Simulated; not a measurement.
# Bi4Ce2Au2, PBE +U: a self-consistent calculation at fixed positions

Program: an electronic-structure code (development build), plane waves with its own PAW datasets. The cell is strained, with displaced atoms. It was generated, and needn't be a real material.

## Input

Lengths are in Å, energies in eV and positions fractional. Keys for the starting density, mixing and convergence are left out.

```yaml
crystal:
  lattice:
    - [4.649186, 0.007793, 0.00152]
    - [0.007793, 4.669084, 0.012012]
    - [0.003263, 0.025792, 9.977937]
  atoms:
    - { symbol: Bi, position: [0.256801, 0.263383, 0.81079], spin: 0.0 }
    - { symbol: Bi, position: [0.68364, 0.756306, 0.198226], spin: 0.0 }
    - { symbol: Ce, position: [0.711991, 0.718134, 0.761972], spin: 1.0 }
    - { symbol: Ce, position: [0.199789, 0.261178, 0.228595], spin: -1.0 }
    - { symbol: Bi, position: [0.730315, 0.29493, 0.502955], spin: 0.0 }
    - { symbol: Bi, position: [0.227079, 0.76129, 0.514833], spin: 0.0 }
    - { symbol: Au, position: [0.772172, 0.261418, 0.987087], spin: 0.0 }
    - { symbol: Au, position: [0.242259, 0.761862, 0.012223], spin: 0.0 }
kpoints:
  mp_grid: { grid: [4, 4, 2], shift: [0.0, 0.0, 0.5] }
magnetization:
  spin_polarized: true
scf:
  occupations: { method: methfessel_paxton, width: 0.0287 }
hamiltonian:
  pseudopotentials: { kind: paw }
  xc: pbe
  hubbard:
    projectors: all-electron-ortho-atomic
    sites: [{ species: Ce, l: f, u_eff: 2.22 }]
basis:
  ecutwfc: 420
```

## Result

- Free energy: -89039.1402 eV per cell, -11129.8925 eV per atom (its zero depends on the PAW datasets)
- Energy extrapolated to zero smearing: -89039.1404 eV per cell
- Valence electrons: 122
- k-points at the start of the run: 16
- Spin: collinear
- Total spin moment of the cell: about 0.0 μB

Electrons near each atom are the smooth valence density's integral over a sphere (radii in Å: Bi 1.40, Ce 1.40, Au 1.40). The spheres may overlap, only waves up to 11 Å⁻¹ are summed, and the values aren't ionic charges. The spin moments are the program's own, from other spheres that don't overlap.

| Atom | Electrons | Spin moment, μB |
|---|---|---|
| Bi 1 | 12.94 | -0.01 |
| Bi 2 | 12.92 | 0.01 |
| Ce 3 | 9.36 | 0.97 |
| Ce 4 | 9.31 | -0.98 |
| Bi 5 | 12.86 | 0.01 |
| Bi 6 | 12.86 | -0.01 |
| Au 7 | 17.85 | 0.00 |
| Au 8 | 17.86 | 0.00 |

Long-wave Fourier components of the smooth valence density, as its integral over the cell times exp(-iG·r), in electrons:

| h k l | d, Å | Re | Im |
|---|---|---|---|
| 0 0 1 | 9.978 | 20.2 | 1.44 |
| 0 0 2 | 4.989 | 20.7 | -2.41 |
| 0 1 0 | 4.669 | -4.89 | 0.33 |
| 1 0 0 | 4.649 | -1.34 | -0.86 |
| 0 1 1 | 4.237 | 9.23 | -3.67 |
| 0 1 -1 | 4.221 | -5.52 | 0.99 |
| 1 0 1 | 4.215 | 5.04 | -1.45 |
| 1 0 -1 | 4.213 | -2.68 | -1.42 |
| 0 1 2 | 3.418 | 14.7 | -1.61 |
| 1 0 2 | 3.402 | 8.90 | 0.99 |
| 0 1 -2 | 3.400 | -14.8 | 0.57 |
| 1 0 -2 | 3.400 | 1.85 | -1.51 |
| 0 0 3 | 3.326 | -10.9 | 4.03 |
| 1 1 0 | 3.300 | 15.8 | -9.41 |

This state isn't known to be the ground state. An open f shell has many self-consistent states, and a run often ends in a higher one.
